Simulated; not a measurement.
# Sn4Cu4La2, PBE: a self-consistent calculation at fixed positions

Program: an electronic-structure code (development build), plane waves with its own PAW datasets. The cell is strained, with displaced atoms. It was generated, and needn't be a real material.

## Input

Lengths are in Å, energies in eV and positions fractional. Keys for the starting density, mixing and convergence are left out.

```yaml
crystal:
  lattice:
    - [4.593907, -0.001362, 0.002208]
    - [-0.001362, 4.587718, -0.001667]
    - [0.005199, -0.003924, 10.783859]
  atoms:
    - { symbol: Sn, position: [0.01793, 0.504581, 0.861306] }
    - { symbol: Sn, position: [0.515128, 0.999003, 0.117633] }
    - { symbol: Cu, position: [0.966494, 0.48056, 0.639601] }
    - { symbol: Cu, position: [0.504388, 0.004288, 0.370015] }
    - { symbol: La, position: [0.011457, 0.540493, 0.234514] }
    - { symbol: La, position: [0.495239, 0.987979, 0.765614] }
    - { symbol: Sn, position: [0.975837, 0.013338, 0.485988] }
    - { symbol: Sn, position: [0.50796, 0.480878, 0.486452] }
    - { symbol: Cu, position: [0.038443, 0.997857, 0.020057] }
    - { symbol: Cu, position: [0.540202, 0.498772, 0.004012] }
kpoints:
  mp_grid: { grid: [4, 4, 2], shift: [0.0, 0.5, 0.0] }
magnetization:
  spin_polarized: false
scf:
  occupations: { method: fermi_dirac }
  lower_state_search: "off"
hamiltonian:
  pseudopotentials: { kind: paw }
  xc: pbe
basis:
  ecutwfc: 420
```

## Result

- Free energy: -63101.5946 eV per cell, -6310.1595 eV per atom (its zero depends on the PAW datasets)
- Energy extrapolated to zero smearing: -63101.5245 eV per cell
- Valence electrons: 154
- k-points at the start of the run: 16
- Spin: not polarised

Electrons near each atom are the smooth valence density's integral over a sphere (radii in Å: Sn 1.40, Cu 1.40, La 1.40). The spheres may overlap, only waves up to 11 Å⁻¹ are summed, and the values aren't ionic charges.

| Atom | Electrons |
|---|---|
| Sn 1 | 12.37 |
| Sn 2 | 12.50 |
| Cu 3 | 18.55 |
| Cu 4 | 18.64 |
| La 5 | 8.15 |
| La 6 | 8.12 |
| Sn 7 | 12.33 |
| Sn 8 | 12.35 |
| Cu 9 | 18.53 |
| Cu 10 | 18.50 |

Long-wave Fourier components of the smooth valence density, as its integral over the cell times exp(-iG·r), in electrons:

| h k l | d, Å | Re | Im |
|---|---|---|---|
| 0 0 1 | 10.784 | 6.29 | -3.14 |
| 0 0 2 | 5.392 | 36.5 | -1.10 |
| 1 0 0 | 4.594 | -0.44 | 5.44 |
| 0 1 0 | 4.588 | 0.35 | -1.97 |
| 1 0 1 | 4.228 | -1.23 | 20.7 |
| 1 0 -1 | 4.225 | 1.22 | -29.7 |
| 0 1 -1 | 4.223 | -1.97 | 33.2 |
| 0 1 1 | 4.221 | 2.02 | -24.8 |
| 0 0 3 | 3.595 | 21.0 | -16.9 |
| 1 0 2 | 3.498 | -1.17 | -14.9 |
| 0 1 -2 | 3.495 | 4.79 | -14.3 |
| 1 0 -2 | 3.495 | -8.34 | 19.4 |
| 0 1 2 | 3.493 | 2.59 | 8.22 |
| 1 -1 0 | 3.247 | -9.96 | -7.48 |

This state isn't known to be the ground state.
